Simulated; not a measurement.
# LaMg3, a composed functional: a self-consistent calculation at fixed positions

Program: an electronic-structure code (development build), plane waves with its own PAW datasets. The cell matches entry 1522791 of the Crystallography Open Database, at 0.961 times its volume per atom.

## Input

Lengths are in Å, energies in eV and positions fractional. Keys for the starting density, mixing and convergence are left out.

```yaml
crystal:
  lattice:
    - [0.0, 3.69666665, 3.69666665]
    - [3.69666665, 0.0, 3.69666665]
    - [3.69666665, 3.69666665, 0.0]
  atoms:
    - { symbol: La, position: [0.0, 0.0, 0.0] }
    - { symbol: Mg, position: [0.5, 0.5, 0.5] }
    - { symbol: Mg, position: [0.25, 0.25, 0.25] }
    - { symbol: Mg, position: [0.75, 0.75, 0.75] }
kpoints:
  mp_grid: { grid: [3, 3, 3], shift: [0, 0, 0] }
magnetization:
  spin_polarized: false
scf:
  occupations: { method: fermi_dirac }
hamiltonian:
  pseudopotentials: { kind: paw }
  xc:
    exchange: pbe
    correlation: pbe
    exx: [{ coeff: 0.166, omega: 0.917 }, { coeff: 0.113 }]
basis:
  ecutwfc: 420
```

## Result

The hybrid ran on the mesh above. Its free energy and density were then corrected to a 4×4×4 mesh, by adding the change that a PBE run showed between the two meshes.

- Free energy: -12025.0716 eV per cell, -3006.2679 eV per atom (its zero depends on the PAW datasets)
- Valence electrons: 41
- k-points at the start of the run: 4
- Spin: not polarised

Electrons near each atom are the smooth valence density's integral over a sphere (radii in Å: La 1.40, Mg 1.40). The spheres may overlap, only waves up to 11 Å⁻¹ are summed, and the values aren't ionic charges.

| Atom | Electrons |
|---|---|
| La 1 | 8.25 |
| Mg 2 | 8.85 |
| Mg 3 | 8.96 |
| Mg 4 | 8.96 |

Long-wave Fourier components of the smooth valence density, as its integral over the cell times exp(-iG·r), in electrons:

| h k l | d, Å | Re | Im |
|---|---|---|---|
| 0 0 1 | 4.269 | -1.86 | 0.00 |
| 0 1 0 | 4.269 | -1.86 | 0.00 |
| 1 0 0 | 4.269 | -1.86 | 0.00 |
| 1 1 1 | 4.269 | -1.86 | 0.00 |
| 0 1 1 | 3.697 | -2.39 | 0.00 |
| 1 0 1 | 3.697 | -2.39 | 0.00 |
| 1 1 0 | 3.697 | -2.39 | 0.00 |
| 1 2 1 | 2.614 | 22.9 | 0.00 |
| 2 1 1 | 2.614 | 22.9 | 0.00 |
| 0 1 -1 | 2.614 | 22.9 | 0.00 |
| 1 0 -1 | 2.614 | 22.9 | 0.00 |
| 1 1 2 | 2.614 | 22.9 | 0.00 |
| 1 -1 0 | 2.614 | 22.9 | 0.00 |
| 0 1 2 | 2.229 | -4.02 | 0.00 |

This state isn't known to be the ground state.
